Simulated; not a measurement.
# Ti2Sb2Ca, PBE: a self-consistent calculation at fixed positions

Program: an electronic-structure code (development build), plane waves with its own PAW datasets. The cell is a known structure type with other elements put in, then strained and with its atoms displaced. It was generated, and needn't be a real material.

## Input

Lengths are in Å, energies in eV and positions fractional. Keys for the starting density, mixing and convergence are left out.

```yaml
crystal:
  lattice:
    - [2.106448, 4.004363, 0.033524]
    - [-2.227422, 4.074208, -0.043458]
    - [0.125797, -0.009373, 6.976841]
  atoms:
    - { symbol: Ti, position: [0.325946, 0.332913, 0.617694], spin: 1, spin_axis: [-0.01719, -0.83113, -0.55581] }
    - { symbol: Ti, position: [0.662337, 0.665844, 0.378012], spin: 1, spin_axis: [-0.642, 0.60403, 0.47221] }
    - { symbol: Sb, position: [0.328232, 0.333241, 0.243703] }
    - { symbol: Sb, position: [0.653675, 0.686205, 0.76289] }
    - { symbol: Ca, position: [0.983186, 0.01025, 0.990553] }
kpoints:
  mp_grid: { grid: [5, 5, 3], shift: [0.0, 0.5, 0.0] }
magnetization:
  noncollinear: true
  spin_orbit: false
scf:
  occupations: { method: fermi_dirac }
hamiltonian:
  pseudopotentials: { kind: paw }
  xc: pbe
basis:
  ecutwfc: 420
```

## Result

- Free energy: -19786.9936 eV per cell, -3957.3987 eV per atom (its zero depends on the PAW datasets)
- Energy extrapolated to zero smearing: -19786.9059 eV per cell
- Valence electrons: 64
- k-points at the start of the run: 38
- Spin: spinor wavefunctions
- Total spin moment of the cell: about (-1.9, -0.6, -0.2) μB

Electrons near each atom are the smooth valence density's integral over a sphere (radii in Å: Ti 1.40, Sb 1.40, Ca 1.40). The spheres may overlap, only waves up to 11 Å⁻¹ are summed, and the values aren't ionic charges. The spin moments are the program's own, under a smooth weight round each atom that overlaps its neighbours', so an atom can show some of a neighbour's spin and they needn't add up to the total.

| Atom | Electrons | Spin moment (x, y, z), μB |
|---|---|---|
| Ti 1 | 10.86 | -0.59, -0.19, -0.07 |
| Ti 2 | 10.84 | -0.62, -0.20, -0.07 |
| Sb 3 | 13.43 | 0.00, 0.00, 0.00 |
| Sb 4 | 13.42 | 0.00, 0.00, 0.00 |
| Ca 5 | 8.53 | -0.03, -0.01, 0.00 |

Long-wave Fourier components of the smooth valence density, as its integral over the cell times exp(-iG·r), in electrons:

| h k l | d, Å | Re | Im |
|---|---|---|---|
| 0 0 1 | 6.973 | -5.41 | 0.28 |
| 1 1 0 | 4.038 | -13.8 | -0.03 |
| 0 1 0 | 3.866 | -11.5 | 0.11 |
| 1 0 0 | 3.768 | -12.7 | -0.23 |
| 1 1 -1 | 3.497 | 4.23 | 0.02 |
| 1 1 1 | 3.492 | 19.1 | 0.03 |
| 0 0 2 | 3.487 | -12.4 | 1.62 |
| 0 1 -1 | 3.429 | 19.7 | -1.43 |
| 1 0 1 | 3.358 | 3.88 | 1.15 |
| 0 1 1 | 3.336 | 3.30 | 1.70 |
| 1 0 -1 | 3.274 | 17.9 | 1.41 |
| 1 1 -2 | 2.641 | 0.15 | -0.29 |
| 1 1 2 | 2.637 | 25.6 | 1.07 |
| 0 1 -2 | 2.633 | 24.4 | -1.32 |

This state isn't known to be the ground state.
